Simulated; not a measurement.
# CoNbSn, PBE0: a self-consistent calculation at fixed positions

Program: an electronic-structure code (development build), plane waves with its own PAW datasets. The cell is strained, with displaced atoms. It was generated, and needn't be a real material.

## Input

Lengths are in Å, energies in eV and positions fractional. Keys for the starting density, mixing and convergence are left out.

```yaml
crystal:
  lattice:
    - [-0.037178, 3.066878, 3.1305]
    - [3.06341, 0.01785, 3.075473]
    - [3.056389, 3.004829, 0.024871]
  atoms:
    - { symbol: Co, position: [0.486203, 0.474124, 0.512598], spin: 3.0 }
    - { symbol: Nb, position: [0.264681, 0.347304, 0.150381], spin: -1.0 }
    - { symbol: Sn, position: [0.966246, 0.017316, 0.057271], spin: 0.0 }
kpoints:
  mp_grid: { grid: [5, 5, 5], shift: [0, 0, 0] }
magnetization:
  spin_polarized: true
scf:
  occupations: { method: fermi_dirac, width: 0.0143 }
hamiltonian:
  pseudopotentials: { kind: paw }
  xc: pbe0
basis:
  ecutwfc: 420
```

## Result

- Free energy: -15702.9244 eV per cell, -5234.3081 eV per atom (its zero depends on the PAW datasets)
- Energy extrapolated to zero smearing: -15702.9244 eV per cell
- Valence electrons: 44
- k-points at the start of the run: 63
- Spin: collinear
- Total spin moment of the cell: about 1.0 μB

Electrons near each atom are the smooth valence density's integral over a sphere (radii in Å: Co 1.39, Nb 1.40, Sn 1.40). The spheres may overlap, only waves up to 11 Å⁻¹ are summed, and the values aren't ionic charges. The spin moments are the program's own, from other spheres that don't overlap.

| Atom | Electrons | Spin moment, μB |
|---|---|---|
| Co 1 | 16.66 | 1.81 |
| Nb 2 | 11.74 | -0.44 |
| Sn 3 | 12.73 | 0.01 |

Long-wave Fourier components of the smooth valence density, as the integral over the cell of the density times exp(-iG·r), in electrons:

| h k l | d, Å | Re | Im |
|---|---|---|---|
| 1 0 0 | 3.599 | -5.15 | -7.25 |
| 1 1 1 | 3.541 | -3.72 | 3.28 |
| 0 1 0 | 3.514 | -8.71 | -9.64 |
| 0 0 1 | 3.502 | -0.11 | -8.51 |
| 1 1 0 | 3.090 | 15.3 | 8.64 |
| 0 1 1 | 3.078 | 13.1 | -2.80 |
| 1 0 1 | 3.026 | 14.9 | -4.66 |
| 1 0 -1 | 2.191 | 18.4 | 2.04 |
| 2 1 1 | 2.191 | 20.1 | 1.63 |
| 1 -1 0 | 2.174 | 19.4 | 3.14 |
| 1 2 1 | 2.170 | 18.4 | -1.40 |
| 1 1 2 | 2.143 | 18.3 | -0.25 |
| 0 1 -1 | 2.134 | 16.7 | -0.10 |
| 2 1 0 | 1.880 | -1.59 | 0.73 |

This state isn't known to be the ground state.
